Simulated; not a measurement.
# Ge3Pd3Mn3, r2SCAN: a self-consistent calculation at fixed positions

Program: an electronic-structure code (development build), plane waves with its own PAW datasets. The cell is strained, with displaced atoms. It was generated, and needn't be a real material.

## Input

Lengths are in Å, energies in eV and positions fractional. Keys for the starting density, mixing and convergence are left out.

```yaml
crystal:
  lattice:
    - [3.348762, 5.932972, -0.055552]
    - [-3.075504, 5.775207, -0.118191]
    - [0.033749, -0.054046, 3.523047]
  atoms:
    - { symbol: Ge, position: [0.303266, 0.345994, 0.021183] }
    - { symbol: Ge, position: [0.63213, 0.683461, 0.961695] }
    - { symbol: Ge, position: [0.988931, 0.996606, 0.468892] }
    - { symbol: Pd, position: [0.287709, 0.742502, 0.986697] }
    - { symbol: Pd, position: [0.724832, 0.982495, 0.01506] }
    - { symbol: Pd, position: [0.01214, 0.269659, 0.973875] }
    - { symbol: Mn, position: [0.592725, 0.377756, 0.484711] }
    - { symbol: Mn, position: [0.461426, 0.969175, 0.593719] }
    - { symbol: Mn, position: [0.984662, 0.651466, 0.456383] }
kpoints:
  mp_grid: { grid: [3, 3, 5], shift: [0.0, 0.5, 0.5] }
magnetization:
  spin_polarized: false
scf:
  occupations: { method: gaussian, width: 0.2621 }
  lower_state_search: "off"
hamiltonian:
  pseudopotentials: { kind: paw }
  xc: r2scan
basis:
  ecutwfc: 500
```

## Result

- Free energy: -45572.9362 eV per cell, -5063.6596 eV per atom (its zero depends on the PAW datasets)
- Energy extrapolated to zero smearing: -45572.6922 eV per cell
- Valence electrons: 141
- k-points at the start of the run: 23
- Spin: not polarised

Electrons near each atom are the smooth valence density's integral over a sphere (radii in Å: Ge 1.40, Pd 1.40, Mn 1.40). The spheres may overlap, only waves up to 11 Å⁻¹ are summed, and the values aren't ionic charges.

| Atom | Electrons |
|---|---|
| Ge 1 | 13.33 |
| Ge 2 | 13.89 |
| Ge 3 | 13.49 |
| Pd 4 | 17.72 |
| Pd 5 | 17.78 |
| Pd 6 | 17.50 |
| Mn 7 | 14.31 |
| Mn 8 | 14.87 |
| Mn 9 | 14.51 |

Long-wave Fourier components of the smooth valence density, as its integral over the cell times exp(-iG·r), in electrons:

| h k l | d, Å | Re | Im |
|---|---|---|---|
| 1 1 0 | 5.847 | 0.49 | 3.45 |
| 1 0 0 | 5.745 | -1.35 | 2.79 |
| 0 1 0 | 5.515 | 9.02 | 7.36 |
| 0 0 1 | 3.521 | 17.4 | 3.25 |
| 2 1 0 | 3.405 | -0.18 | -2.08 |
| 1 2 0 | 3.262 | -2.08 | 3.25 |
| 1 -1 0 | 3.209 | 2.37 | 13.9 |
| 1 1 -1 | 3.058 | -20.2 | -4.40 |
| 0 1 -1 | 3.012 | -2.81 | -5.37 |
| 1 0 1 | 3.006 | -3.44 | -17.0 |
| 1 0 -1 | 2.998 | -6.62 | 0.72 |
| 1 1 1 | 2.976 | 2.60 | -15.5 |
| 0 1 1 | 2.926 | -6.04 | 3.90 |
| 2 2 0 | 2.923 | 4.94 | -4.50 |

This state isn't known to be the ground state.
